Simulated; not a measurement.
# CsNbO3, a composed functional: a self-consistent calculation at fixed positions

Program: an electronic-structure code (development build), plane waves with its own PAW datasets. The cell is a known structure type with other elements put in, at an estimated volume. It was generated, and needn't be a real material.

## Input

Lengths are in Å, energies in eV and positions fractional. Keys for the starting density, mixing and convergence are left out.

```yaml
crystal:
  lattice:
    - [-4.061039, 0.0, 0.0]
    - [0.0, -2.959901, 2.981763]
    - [0.0, 2.959901, 2.981763]
  atoms:
    - { symbol: Cs, position: [0.0, 0.02736, 0.02736] }
    - { symbol: Nb, position: [0.5, 0.5057, 0.5057], spin: 1.0 }
    - { symbol: O, position: [0.0, 0.5487, 0.5487] }
    - { symbol: O, position: [0.5, 0.0581, 0.5403] }
    - { symbol: O, position: [0.5, 0.5403, 0.0581] }
kpoints:
  mp_grid: { grid: [3, 3, 3], shift: [0, 0, 0] }
magnetization:
  spin_polarized: true
scf:
  occupations: { method: fermi_dirac }
hamiltonian:
  pseudopotentials: { kind: paw }
  xc: { exchange: pbesol, correlation: pbesol, exx: { coeff: 0.065 } }
basis:
  ecutwfc: 420
```

## Result

The hybrid ran on the mesh above. Its free energy and density were then corrected to a 5×4×4 mesh, by adding the change that a PBEsol run showed between the two meshes.

- Free energy: -11781.3440 eV per cell, -2356.2688 eV per atom (its zero depends on the PAW datasets)
- Valence electrons: 40
- k-points at the start of the run: 8
- Spin: collinear, with every site's spin moment under 0.01 μB

Electrons near each atom are the smooth valence density's integral over a sphere (radii in Å: Cs 1.40, Nb 1.40, O 0.95). The spheres may overlap, only waves up to 11 Å⁻¹ are summed, and the values aren't ionic charges.

| Atom | Electrons |
|---|---|
| Cs 1 | 6.82 |
| Nb 2 | 11.80 |
| O 3 | 5.70 |
| O 4 | 5.70 |
| O 5 | 5.70 |

Long-wave Fourier components of the smooth valence density, as the integral over the cell of the density times exp(-iG·r), in electrons:

| h k l | d, Å | Re | Im |
|---|---|---|---|
| 0 0 1 | 4.201 | -8.97 | 0.42 |
| 0 1 0 | 4.201 | -8.97 | 0.42 |
| 1 0 0 | 4.061 | -8.84 | 0.00 |
| 0 1 1 | 2.982 | 5.73 | 1.24 |
| 0 1 -1 | 2.960 | 5.01 | 0.00 |
| 1 0 1 | 2.920 | 5.11 | 1.14 |
| 1 0 -1 | 2.920 | 5.11 | -1.14 |
| 1 1 0 | 2.920 | 5.11 | 1.14 |
| 1 -1 0 | 2.920 | 5.11 | -1.14 |
| 1 1 1 | 2.404 | 5.65 | -6.77 |
| 1 -1 -1 | 2.404 | 5.65 | 6.77 |
| 1 1 -1 | 2.392 | 7.74 | 0.00 |
| 1 -1 1 | 2.392 | 7.74 | 0.00 |
| 0 0 2 | 2.101 | 12.7 | -6.19 |

This state isn't known to be the ground state.
